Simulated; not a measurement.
# Nd2O2, PBE +U: a self-consistent calculation at fixed positions

Program: an electronic-structure code (development build), plane waves with its own PAW datasets. The cell is a known structure type with other elements put in, at an estimated volume. It was generated, and needn't be a real material.

## Input

Lengths are in Å, energies in eV and positions fractional. Keys for the starting density, mixing and convergence are left out.

```yaml
crystal:
  lattice:
    - [2.58459934, 2.58459934, 0.0]
    - [-2.58459934, 2.58459934, 0.0]
    - [0.0, 0.0, 5.16919868]
  atoms:
    - { symbol: Nd, position: [0.0, 0.0, 0.0], spin: 4.0 }
    - { symbol: Nd, position: [0.5, 0.5, 0.5], spin: 4.0 }
    - { symbol: O, position: [0.0, 0.0, 0.5] }
    - { symbol: O, position: [0.5, 0.5, 0.0] }
kpoints:
  mp_grid: { grid: [5, 5, 4], shift: [0.5, 0.5, 0.0] }
magnetization:
  spin_polarized: true
scf:
  occupations: { method: fermi_dirac }
hamiltonian:
  pseudopotentials: { kind: paw }
  xc: pbe
  hubbard:
    projectors: all-electron-ortho-atomic
    sites: [{ species: Nd, l: f, u_eff: 6.14 }]
basis:
  ecutwfc: 420
```

## Result

- Free energy: -15801.2099 eV per cell, -3950.3025 eV per atom (its zero depends on the PAW datasets)
- Energy extrapolated to zero smearing: -15801.1769 eV per cell
- Valence electrons: 40
- k-points at the start of the run: 51 (the crystal's symmetry wasn't imposed)
- Spin: collinear
- Total spin moment of the cell: about 6.6 μB

Electrons near each atom are the smooth valence density's integral over a sphere (radii in Å: Nd 1.40, O 0.95). The spheres may overlap, only waves up to 11 Å⁻¹ are summed, and the values aren't ionic charges. The spin moments are the program's own, from other spheres that don't overlap.

| Atom | Electrons | Spin moment, μB |
|---|---|---|
| Nd 1 | 11.53 | 3.04 |
| Nd 2 | 11.53 | 3.04 |
| O 3 | 5.60 | -0.02 |
| O 4 | 5.60 | -0.02 |

Long-wave Fourier components of the smooth valence density, as its integral over the cell times exp(-iG·r), in electrons:

| h k l | d, Å | Re | Im |
|---|---|---|---|
| 0 1 1 | 2.984 | 4.01 | 0.00 |
| 0 1 -1 | 2.984 | 4.01 | 0.00 |
| 1 0 1 | 2.984 | 4.01 | 0.00 |
| 1 0 -1 | 2.984 | 4.01 | 0.00 |
| 0 0 2 | 2.585 | 18.6 | 0.00 |
| 1 1 0 | 2.585 | 18.6 | 0.00 |
| 1 -1 0 | 2.585 | 18.6 | 0.00 |
| 0 2 0 | 1.828 | 9.99 | 0.00 |
| 1 1 2 | 1.828 | 10.0 | 0.00 |
| 1 1 -2 | 1.828 | 10.0 | 0.00 |
| 1 -1 2 | 1.828 | 10.0 | 0.00 |
| 1 -1 -2 | 1.828 | 10.0 | 0.00 |
| 2 0 0 | 1.828 | 9.99 | 0.00 |
| 0 1 3 | 1.559 | -1.29 | 0.00 |

This state isn't known to be the ground state. An open f shell has many self-consistent states, and a run often ends in a higher one.
